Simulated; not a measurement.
# S8Lu4Cd2C, PBE: a self-consistent calculation at fixed positions

Program: an electronic-structure code (development build), plane waves with its own PAW datasets. The cell is a crystal's, with a point defect. It was generated, and needn't be a real material.

## Input

Lengths are in Å, energies in eV and positions fractional. Keys for the starting density, mixing and convergence are left out.

```yaml
crystal:
  lattice:
    - [0.316862, 5.564591, 5.609222]
    - [5.645569, 0.121195, 5.804889]
    - [5.5167, 5.631389, 0.250064]
  atoms:
    - { symbol: S, position: [0.379664, 0.384414, 0.371214] }
    - { symbol: S, position: [0.372347, 0.881579, 0.874222] }
    - { symbol: S, position: [0.377275, 0.381217, 0.862811] }
    - { symbol: S, position: [0.869861, 0.381619, 0.869845] }
    - { symbol: S, position: [0.862669, 0.383145, 0.386422] }
    - { symbol: S, position: [0.872359, 0.878795, 0.871229] }
    - { symbol: S, position: [0.376408, 0.871104, 0.379227] }
    - { symbol: S, position: [0.869187, 0.871785, 0.393836] }
    - { symbol: Lu, position: [0.627491, 0.614571, 0.632259] }
    - { symbol: Lu, position: [0.120624, 0.623784, 0.634027] }
    - { symbol: Lu, position: [0.629212, 0.623404, 0.126509] }
    - { symbol: Lu, position: [0.628723, 0.117874, 0.626039] }
    - { symbol: Cd, position: [0.002255, 0.00602, 0.000876] }
    - { symbol: Cd, position: [0.255725, 0.257614, 0.24071] }
    - { symbol: C, position: [0.637647, 0.230132, 0.995191] }
kpoints:
  mp_grid: { grid: [3, 3, 3], shift: [0.5, 0.0, 0.5] }
magnetization:
  spin_polarized: false
scf:
  occupations: { method: fermi_dirac }
  lower_state_search: "off"
hamiltonian:
  pseudopotentials: { kind: paw }
  xc: pbe
basis:
  ecutwfc: 420
```

## Result

- Free energy: -82920.7726 eV per cell, -5528.0515 eV per atom (its zero depends on the PAW datasets)
- Energy extrapolated to zero smearing: -82920.6956 eV per cell
- Valence electrons: 192
- k-points at the start of the run: 14
- Spin: not polarised

Electrons near each atom are the smooth valence density's integral over a sphere (radii in Å: S 1.32, Lu 1.40, Cd 1.40, C 1.06). The spheres may overlap, only waves up to 11 Å⁻¹ are summed, and the values aren't ionic charges.

| Atom | Electrons |
|---|---|
| S 1 | 5.38 |
| S 2 | 5.49 |
| S 3 | 5.49 |
| S 4 | 5.46 |
| S 5 | 5.47 |
| S 6 | 5.38 |
| S 7 | 5.39 |
| S 8 | 5.45 |
| Lu 9 | 22.85 |
| Lu 10 | 22.85 |
| Lu 11 | 22.80 |
| Lu 12 | 22.83 |
| Cd 13 | 18.99 |
| Cd 14 | 18.92 |
| C 15 | 3.24 |

Long-wave Fourier components of the smooth valence density, as its integral over the cell times exp(-iG·r), in electrons:

| h k l | d, Å | Re | Im |
|---|---|---|---|
| 1 1 1 | 6.630 | -12.1 | -12.0 |
| 0 1 0 | 6.438 | -15.3 | 9.72 |
| 0 0 1 | 6.241 | -8.83 | 16.3 |
| 1 0 0 | 6.137 | -15.8 | 18.2 |
| 1 1 0 | 5.568 | 2.27 | 3.04 |
| 1 0 1 | 5.535 | -3.08 | 1.85 |
| 0 1 1 | 5.407 | -0.39 | -4.17 |
| 1 2 1 | 4.046 | 33.8 | -7.73 |
| 2 1 1 | 3.941 | 27.9 | -2.95 |
| 1 1 2 | 3.935 | 32.8 | 1.73 |
| 0 1 -1 | 3.910 | 31.1 | -3.50 |
| 1 -1 0 | 3.804 | 28.2 | -2.74 |
| 1 0 -1 | 3.732 | 28.7 | -1.50 |
| 2 2 1 | 3.444 | 40.9 | -37.9 |

This state isn't known to be the ground state.
